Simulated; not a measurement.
# K4P2Se8Au2, r2SCAN: a self-consistent calculation at fixed positions

Program: an electronic-structure code (development build), plane waves with its own PAW datasets. The cell is a slab in vacuum. It was generated, and needn't be a real material.

## Input

Lengths are in Å, energies in eV and positions fractional. Keys for the starting density, mixing and convergence are left out.

```yaml
crystal:
  lattice:
    - [6.889781, 0.0, 0.0]
    - [0.004099, 9.668078, 0.0]
    - [0.0, 0.0, 22.42846887]
  atoms:
    - { symbol: K, position: [0.243439, 0.834481, 0.38144827] }
    - { symbol: K, position: [0.746147, 0.142894, 0.40739538] }
    - { symbol: P, position: [0.24473, 0.247062, 0.62101738] }
    - { symbol: P, position: [0.736889, 0.712041, 0.45439395] }
    - { symbol: Se, position: [0.249199, 0.456956, 0.61471758] }
    - { symbol: Se, position: [0.732488, 0.517124, 0.43894311] }
    - { symbol: Se, position: [0.00356, 0.730281, 0.50799279] }
    - { symbol: Se, position: [0.486202, 0.225402, 0.56027115] }
    - { symbol: Se, position: [0.039103, 0.207145, 0.56212129] }
    - { symbol: Se, position: [0.518768, 0.724212, 0.50185669] }
    - { symbol: Au, position: [0.469267, 0.971771, 0.53294098] }
    - { symbol: Au, position: [0.992574, 0.978247, 0.52950552] }
    - { symbol: K, position: [0.227505, 0.451406, 0.47995545] }
    - { symbol: K, position: [0.773602, 0.501827, 0.60135916] }
    - { symbol: Se, position: [0.287977, 0.187338, 0.39404932] }
    - { symbol: Se, position: [0.754016, 0.823121, 0.37898263] }
kpoints:
  mp_grid: { grid: [3, 2, 1], shift: [0.0, 0.5, 0.0] }
magnetization:
  spin_polarized: false
scf:
  occupations: { method: fermi_dirac }
  lower_state_search: "off"
hamiltonian:
  pseudopotentials: { kind: paw }
  xc: r2scan
efield:
  axis: 3
  dipole_correction: true
  amplitude: 0.041
basis:
  ecutwfc: 500
```

## Result

- Free energy: -77843.3428 eV per cell, -4865.2089 eV per atom (its zero depends on the PAW datasets)
- Energy extrapolated to zero smearing: -77843.1781 eV per cell
- Valence electrons: 212
- k-points at the start of the run: 3
- Spin: not polarised

Electrons near each atom are the smooth valence density's integral over a sphere (radii in Å: K 1.40, P 1.39, Se 1.40, Au 1.40). The spheres may overlap, only waves up to 11 Å⁻¹ are summed, and the values aren't ionic charges.

| Atom | Electrons |
|---|---|
| K 1 | 7.79 |
| K 2 | 7.83 |
| P 3 | 5.55 |
| P 4 | 6.79 |
| Se 5 | 15.34 |
| Se 6 | 15.50 |
| Se 7 | 15.26 |
| Se 8 | 15.18 |
| Se 9 | 15.52 |
| Se 10 | 15.66 |
| Au 11 | 17.79 |
| Au 12 | 17.90 |
| K 13 | 7.87 |
| K 14 | 7.80 |
| Se 15 | 14.78 |
| Se 16 | 15.37 |

Long-wave Fourier components of the smooth valence density, as its integral over the cell times exp(-iG·r), in electrons:

| h k l | d, Å | Re | Im |
|---|---|---|---|
| 0 0 1 | 22.428 | -187 | -0.74 |
| 0 0 2 | 11.214 | 124 | -3.24 |
| 0 1 0 | 9.668 | 12.6 | 1.14 |
| 0 1 1 | 8.878 | 5.43 | -15.8 |
| 0 1 -1 | 8.878 | -30.9 | 8.54 |
| 0 0 3 | 7.476 | -51.0 | 13.5 |
| 0 1 2 | 7.322 | -14.9 | 23.0 |
| 0 1 -2 | 7.322 | 41.0 | -1.69 |
| 1 0 0 | 6.890 | -2.57 | -5.88 |
| 1 0 1 | 6.586 | 18.4 | 6.92 |
| 1 0 -1 | 6.586 | -14.3 | 0.00 |
| 0 1 3 | 5.914 | 13.0 | -17.1 |
| 0 1 -3 | 5.914 | -39.4 | -24.7 |
| 1 0 2 | 5.870 | -26.4 | -3.65 |

This state isn't known to be the ground state.
